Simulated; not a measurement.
# K4Na2Al2F12, PBE: a self-consistent calculation at fixed positions

Program: an electronic-structure code (development build), plane waves with its own PAW datasets. The cell is a slab in vacuum. It was generated, and needn't be a real material.

## Input

Lengths are in Å, energies in eV and positions fractional. Keys for the starting density, mixing and convergence are left out.

```yaml
crystal:
  lattice:
    - [5.559267, 0.0, 0.0]
    - [0.006451, 8.020519, 0.0]
    - [0.0, 0.0, 23.17847136]
  atoms:
    - { symbol: K, position: [0.60971, 0.356867, 0.405022] }
    - { symbol: K, position: [0.104434, 0.861096, 0.52137213] }
    - { symbol: K, position: [0.618631, 0.847324, 0.40063072] }
    - { symbol: K, position: [0.124754, 0.357087, 0.52404633] }
    - { symbol: Na, position: [0.122343, 0.592713, 0.40844187] }
    - { symbol: Na, position: [0.620697, 0.112989, 0.52581157] }
    - { symbol: Al, position: [0.114576, 0.107064, 0.40393847] }
    - { symbol: Al, position: [0.601393, 0.617662, 0.52871902] }
    - { symbol: F, position: [0.327503, 0.113769, 0.46430429] }
    - { symbol: F, position: [0.846644, 0.604226, 0.58034742] }
    - { symbol: F, position: [0.839148, 0.606277, 0.47579115] }
    - { symbol: F, position: [0.359601, 0.093065, 0.5997899] }
    - { symbol: F, position: [0.391106, 0.60498, 0.4696113] }
    - { symbol: F, position: [0.908825, 0.11034, 0.59409538] }
    - { symbol: F, position: [0.881974, 0.114178, 0.46145402] }
    - { symbol: F, position: [0.39278, 0.599654, 0.58029626] }
    - { symbol: F, position: [0.122713, 0.326881, 0.4002101] }
    - { symbol: F, position: [0.627966, 0.843565, 0.52917501] }
    - { symbol: F, position: [0.107254, 0.89817, 0.40121988] }
    - { symbol: F, position: [0.622331, 0.382551, 0.52836838] }
kpoints:
  mp_grid: { grid: [3, 3, 1], shift: [0.5, 0.5, 0.0] }
magnetization:
  spin_polarized: false
scf:
  occupations: { method: fermi_dirac }
hamiltonian:
  pseudopotentials: { kind: paw }
  xc: pbe
basis:
  ecutwfc: 420
efield:
  axis: 3
  dipole_correction: true
```

## Result

- Free energy: -19915.2952 eV per cell, -995.7648 eV per atom (its zero depends on the PAW datasets)
- Energy extrapolated to zero smearing: -19915.1289 eV per cell
- Valence electrons: 144
- k-points at the start of the run: 5
- Spin: not polarised

Electrons near each atom are the smooth valence density's integral over a sphere (radii in Å: K 1.40, Na 1.40, Al 1.40, F 0.96). The spheres may overlap, only waves up to 11 Å⁻¹ are summed, and the values aren't ionic charges.

| Atom | Electrons |
|---|---|
| K 1 | 7.84 |
| K 2 | 7.85 |
| K 3 | 7.82 |
| K 4 | 7.85 |
| Na 5 | 8.51 |
| Na 6 | 8.71 |
| Al 7 | 4.09 |
| Al 8 | 5.05 |
| F 9 | 6.75 |
| F 10 | 6.68 |
| F 11 | 6.77 |
| F 12 | 6.45 |
| F 13 | 6.78 |
| F 14 | 6.47 |
| F 15 | 6.75 |
| F 16 | 6.76 |
| F 17 | 6.77 |
| F 18 | 6.76 |
| F 19 | 6.78 |
| F 20 | 6.75 |

Long-wave Fourier components of the smooth valence density, as its integral over the cell times exp(-iG·r), in electrons:

| h k l | d, Å | Re | Im |
|---|---|---|---|
| 0 0 1 | 23.178 | -130 | -8.26 |
| 0 0 2 | 11.589 | 92.1 | 11.7 |
| 0 1 0 | 8.021 | -0.05 | -2.19 |
| 0 0 3 | 7.726 | -45.1 | -8.50 |
| 0 1 1 | 7.580 | 1.79 | 4.03 |
| 0 1 -1 | 7.580 | -0.72 | -0.56 |
| 0 1 2 | 6.595 | -3.30 | -4.40 |
| 0 1 -2 | 6.595 | 0.38 | 2.89 |
| 0 0 4 | 5.795 | 4.12 | 0.42 |
| 0 1 3 | 5.564 | 2.98 | 3.37 |
| 0 1 -3 | 5.564 | 0.38 | -3.30 |
| 1 0 0 | 5.559 | 0.56 | 0.28 |
| 1 0 1 | 5.406 | -4.19 | -6.26 |
| 1 0 -1 | 5.406 | 4.93 | 3.42 |

This state isn't known to be the ground state.
